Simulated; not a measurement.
# Ni2S2Tl, PBEsol +U: a self-consistent calculation at fixed positions

Program: an electronic-structure code (development build), plane waves with its own PAW datasets. The cell is a known structure type with other elements put in, then strained and with its atoms displaced. It was generated, and needn't be a real material.

## Input

Lengths are in Å, energies in eV and positions fractional. Keys for the starting density, mixing and convergence are left out.

```yaml
crystal:
  lattice:
    - [-0.017625, 3.710812, -0.056942]
    - [3.753449, -0.017625, -0.029302]
    - [1.918732, 1.945351, -6.332035]
  atoms:
    - { symbol: Ni, position: [0.753775, 0.148599, 0.489326] }
    - { symbol: Ni, position: [0.196608, 0.739037, 0.515249] }
    - { symbol: S, position: [0.284362, 0.395075, 0.258701] }
    - { symbol: S, position: [0.629967, 0.63602, 0.758162] }
    - { symbol: Tl, position: [0.07346, 0.043141, 0.980152] }
kpoints:
  mp_grid: { grid: [5, 5, 3], shift: [0.5, 0.5, 0.5] }
magnetization:
  spin_polarized: false
scf:
  occupations: { method: fermi_dirac, width: 0.0588 }
  lower_state_search: "off"
hamiltonian:
  pseudopotentials: { kind: paw }
  xc: pbesol
  hubbard:
    projectors: all-electron-ortho-atomic
    sites: [{ species: Ni, l: d, u: 5.97, j: 0.66 }]
basis:
  ecutwfc: 420
```

## Result

- Free energy: -24670.5395 eV per cell, -4934.1079 eV per atom (its zero depends on the PAW datasets)
- Energy extrapolated to zero smearing: -24670.5144 eV per cell
- Valence electrons: 61
- k-points at the start of the run: 38
- Spin: not polarised

Electrons near each atom are the smooth valence density's integral over a sphere (radii in Å: Ni 1.38, S 1.32, Tl 1.40). The spheres may overlap, only waves up to 11 Å⁻¹ are summed, and the values aren't ionic charges.

| Atom | Electrons |
|---|---|
| Ni 1 | 17.95 |
| Ni 2 | 17.77 |
| S 3 | 5.31 |
| S 4 | 5.36 |
| Tl 5 | 11.22 |

Eigenvalues of the Hubbard occupation matrices (for one spin):

- Ni 1 3d: 0.76 0.90 0.94 0.94 0.96
- Ni 2 3d: 0.81 0.86 0.93 0.95 0.95

Long-wave Fourier components of the smooth valence density, as its integral over the cell times exp(-iG·r), in electrons:

| h k l | d, Å | Re | Im |
|---|---|---|---|
| 0 0 1 | 6.286 | -22.5 | 1.83 |
| 0 1 1 | 3.612 | -6.39 | -4.02 |
| 1 0 1 | 3.588 | -0.95 | -4.36 |
| 0 1 0 | 3.580 | 10.8 | 1.16 |
| 1 0 0 | 3.528 | 9.50 | -3.53 |
| 0 0 2 | 3.143 | 29.0 | 1.57 |
| 1 0 2 | 2.821 | 8.87 | -0.94 |
| 0 1 2 | 2.818 | 20.5 | 2.86 |
| 0 1 -1 | 2.774 | 3.86 | -4.47 |
| 1 0 -1 | 2.736 | 2.04 | -3.37 |
| 1 -1 0 | 2.651 | -13.0 | 4.74 |
| 1 1 1 | 2.625 | -13.4 | -14.8 |
| 1 -1 1 | 2.452 | 28.5 | -4.80 |
| 1 1 2 | 2.452 | 26.5 | 8.46 |

This state isn't known to be the ground state.
